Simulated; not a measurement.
# Si2Pt2, HSE06: a self-consistent calculation at fixed positions

Program: an electronic-structure code (development build), plane waves with its own PAW datasets. The cell is a crystal's, with a point defect. It was generated, and needn't be a real material.

## Input

Lengths are in Å, energies in eV and positions fractional. Keys for the starting density, mixing and convergence are left out.

```yaml
crystal:
  lattice:
    - [0.016886, 4.227701, -0.022462]
    - [4.079494, 0.016886, -0.009576]
    - [2.059541, 2.148917, -5.011167]
  atoms:
    - { symbol: Si, position: [0.376814, 0.364002, 0.247395] }
    - { symbol: Si, position: [0.628049, 0.628984, 0.735554] }
    - { symbol: Pt, position: [0.743967, 0.238113, 0.526033] }
    - { symbol: Pt, position: [0.252459, 0.772269, 0.500034] }
kpoints:
  mp_grid: { grid: [3, 3, 3], shift: [0, 0, 0] }
magnetization:
  spin_polarized: false
scf:
  occupations: { method: methfessel_paxton, width: 0.0131 }
hamiltonian:
  pseudopotentials: { kind: paw }
  xc: hse06
basis:
  ecutwfc: 420
```

## Result

The hybrid ran on the mesh above. Its free energy and density were then corrected to a 5×5×4 mesh, by adding the change that a PBE run showed between the two meshes.

- Free energy: -26324.1270 eV per cell, -6581.0318 eV per atom (its zero depends on the PAW datasets)
- Valence electrons: 44
- k-points at the start of the run: 14
- Spin: not polarised

Electrons near each atom are the smooth valence density's integral over a sphere (radii in Å: Si 1.40, Pt 1.40). The spheres may overlap, only waves up to 11 Å⁻¹ are summed, and the values aren't ionic charges.

| Atom | Electrons |
|---|---|
| Si 1 | 3.54 |
| Si 2 | 3.88 |
| Pt 3 | 17.24 |
| Pt 4 | 17.22 |

Long-wave Fourier components of the smooth valence density, as its integral over the cell times exp(-iG·r), in electrons:

| h k l | d, Å | Re | Im |
|---|---|---|---|
| 0 0 1 | 4.995 | -29.6 | 2.43 |
| 1 0 1 | 3.908 | -3.92 | 0.00 |
| 1 0 0 | 3.878 | -3.21 | 0.05 |
| 0 1 1 | 3.783 | -3.03 | -0.11 |
| 0 1 0 | 3.771 | 0.59 | -0.13 |
| 1 1 1 | 2.947 | -19.3 | 2.36 |
| 1 -1 0 | 2.924 | -19.2 | -1.02 |
| 1 0 2 | 2.630 | 3.58 | -0.33 |
| 1 0 -1 | 2.603 | 2.98 | 0.16 |
| 0 1 2 | 2.585 | -0.17 | 0.33 |
| 0 1 -1 | 2.574 | -2.58 | -0.17 |
| 1 1 2 | 2.550 | 17.9 | -3.37 |
| 1 -1 1 | 2.528 | 17.7 | -0.65 |
| 1 1 0 | 2.527 | 17.8 | -0.44 |

This state isn't known to be the ground state.
